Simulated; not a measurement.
# IrRb2F6, HSE06: a self-consistent calculation at fixed positions

Program: an electronic-structure code (development build), plane waves with its own PAW datasets. The cell is a known structure type with other elements put in, at an estimated volume. It was generated, and needn't be a real material.

## Input

Lengths are in Å, energies in eV and positions fractional. Keys for the starting density, mixing and convergence are left out.

```yaml
crystal:
  lattice:
    - [6.315756, 0.0, 0.0]
    - [-3.157878, 5.469608, 0.0]
    - [0.0, 0.0, 5.067499]
  atoms:
    - { symbol: Ir, position: [0.0, 0.0, 0.5] }
    - { symbol: Rb, position: [0.6667, 0.3333, 0.19957] }
    - { symbol: Rb, position: [0.3333, 0.6667, 0.80043] }
    - { symbol: F, position: [0.1497, 0.2995, 0.2862] }
    - { symbol: F, position: [0.7005, 0.8502, 0.2862] }
    - { symbol: F, position: [0.1498, 0.8503, 0.2862] }
    - { symbol: F, position: [0.2995, 0.1497, 0.7138] }
    - { symbol: F, position: [0.8502, 0.7005, 0.7138] }
    - { symbol: F, position: [0.8503, 0.1498, 0.7138] }
kpoints:
  mp_grid: { grid: [2, 2, 2], shift: [0, 0, 0] }
magnetization:
  spin_polarized: false
scf:
  occupations: { method: fermi_dirac }
hamiltonian:
  pseudopotentials: { kind: paw }
  xc: hse06
basis:
  ecutwfc: 420
```

## Result

The hybrid ran on the mesh above. Its free energy and density were then corrected to a 4×4×4 mesh, by adding the change that a PBE run showed between the two meshes.

- Free energy: -23328.0939 eV per cell, -2592.0104 eV per atom (its zero depends on the PAW datasets)
- Valence electrons: 77
- k-points at the start of the run: 6
- Spin: not polarised

Electrons near each atom are the smooth valence density's integral over a sphere (radii in Å: Ir 1.40, Rb 1.40, F 0.96). The spheres may overlap, only waves up to 11 Å⁻¹ are summed, and the values aren't ionic charges.

| Atom | Electrons |
|---|---|
| Ir 1 | 16.31 |
| Rb 2 | 7.44 |
| Rb 3 | 7.44 |
| F 4 | 6.73 |
| F 5 | 6.73 |
| F 6 | 6.73 |
| F 7 | 6.73 |
| F 8 | 6.73 |
| F 9 | 6.73 |

Long-wave Fourier components of the smooth valence density, as its integral over the cell times exp(-iG·r), in electrons:

| h k l | d, Å | Re | Im |
|---|---|---|---|
| 0 1 0 | 5.470 | 18.6 | 0.00 |
| 1 0 0 | 5.470 | 18.6 | 0.00 |
| 1 -1 0 | 5.470 | 18.6 | 0.00 |
| 0 0 1 | 5.067 | -18.3 | 0.00 |
| 0 1 1 | 3.717 | -16.2 | 0.00 |
| 0 1 -1 | 3.717 | -14.6 | 0.00 |
| 1 0 1 | 3.717 | -14.6 | 0.00 |
| 1 0 -1 | 3.717 | -16.2 | 0.00 |
| 1 -1 1 | 3.717 | -16.2 | 0.00 |
| 1 -1 -1 | 3.717 | -14.6 | 0.00 |
| 1 1 0 | 3.158 | 8.77 | -0.01 |
| 1 -2 0 | 3.158 | 8.77 | -0.01 |
| 2 -1 0 | 3.158 | 8.77 | 0.01 |
| 0 2 0 | 2.735 | -9.76 | 0.00 |

This state isn't known to be the ground state.
